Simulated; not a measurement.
# Cu2TmGe2, HSE06: a self-consistent calculation at fixed positions

Program: an electronic-structure code (development build), plane waves with its own PAW datasets. The cell is strained, with displaced atoms. It was generated, and needn't be a real material.

## Input

Lengths are in Å, energies in eV and positions fractional. Keys for the starting density, mixing and convergence are left out.

```yaml
crystal:
  lattice:
    - [0.026132, 3.97742, -0.066712]
    - [3.974607, 0.026132, 0.024828]
    - [1.968247, 2.088087, -5.094795]
  atoms:
    - { symbol: Cu, position: [0.374799, 0.39248, 0.238575] }
    - { symbol: Cu, position: [0.621346, 0.622259, 0.754191] }
    - { symbol: Tm, position: [0.978667, 0.041912, 0.984201] }
    - { symbol: Ge, position: [0.742887, 0.230432, 0.513896] }
    - { symbol: Ge, position: [0.238969, 0.763412, 0.496971] }
kpoints:
  mp_grid: { grid: [3, 3, 2], shift: [0, 0, 0] }
magnetization:
  spin_polarized: false
scf:
  occupations: { method: fermi_dirac }
hamiltonian:
  pseudopotentials: { kind: paw }
  xc: hse06
basis:
  ecutwfc: 420
```

## Result

The hybrid ran on the mesh above. Its free energy and density were then corrected to a 5×5×4 mesh, by adding the change that a PBE run showed between the two meshes.

- Free energy: -34750.0296 eV per cell, -6950.0059 eV per atom (its zero depends on the PAW datasets)
- Valence electrons: 89
- k-points at the start of the run: 10
- Spin: not polarised

Electrons near each atom are the smooth valence density's integral over a sphere (radii in Å: Cu 1.40, Tm 1.40, Ge 1.40). The spheres may overlap, only waves up to 11 Å⁻¹ are summed, and the values aren't ionic charges.

| Atom | Electrons |
|---|---|
| Cu 1 | 18.94 |
| Cu 2 | 19.08 |
| Tm 3 | 20.75 |
| Ge 4 | 13.21 |
| Ge 5 | 13.20 |

Long-wave Fourier components of the smooth valence density, as the integral over the cell of the density times exp(-iG·r), in electrons:

| h k l | d, Å | Re | Im |
|---|---|---|---|
| 0 0 1 | 5.071 | -2.78 | 2.81 |
| 1 0 1 | 3.745 | -7.75 | 3.23 |
| 0 1 0 | 3.716 | -4.78 | -3.42 |
| 0 1 1 | 3.684 | -6.03 | -2.31 |
| 1 0 0 | 3.659 | -5.19 | 2.06 |
| 1 1 1 | 2.830 | 24.8 | -1.58 |
| 1 -1 0 | 2.792 | 23.5 | 6.76 |
| 1 0 2 | 2.620 | 33.3 | 5.69 |
| 0 1 -1 | 2.592 | 27.5 | -6.40 |
| 0 1 2 | 2.559 | 32.5 | -0.92 |
| 0 0 2 | 2.536 | 4.37 | 0.39 |
| 1 0 -1 | 2.533 | 32.5 | 0.34 |
| 1 1 2 | 2.487 | 31.6 | 1.11 |
| 1 -1 1 | 2.480 | 31.8 | 6.87 |

This state isn't known to be the ground state. Spin polarisation was switched off, and a magnetic state may lie much lower.
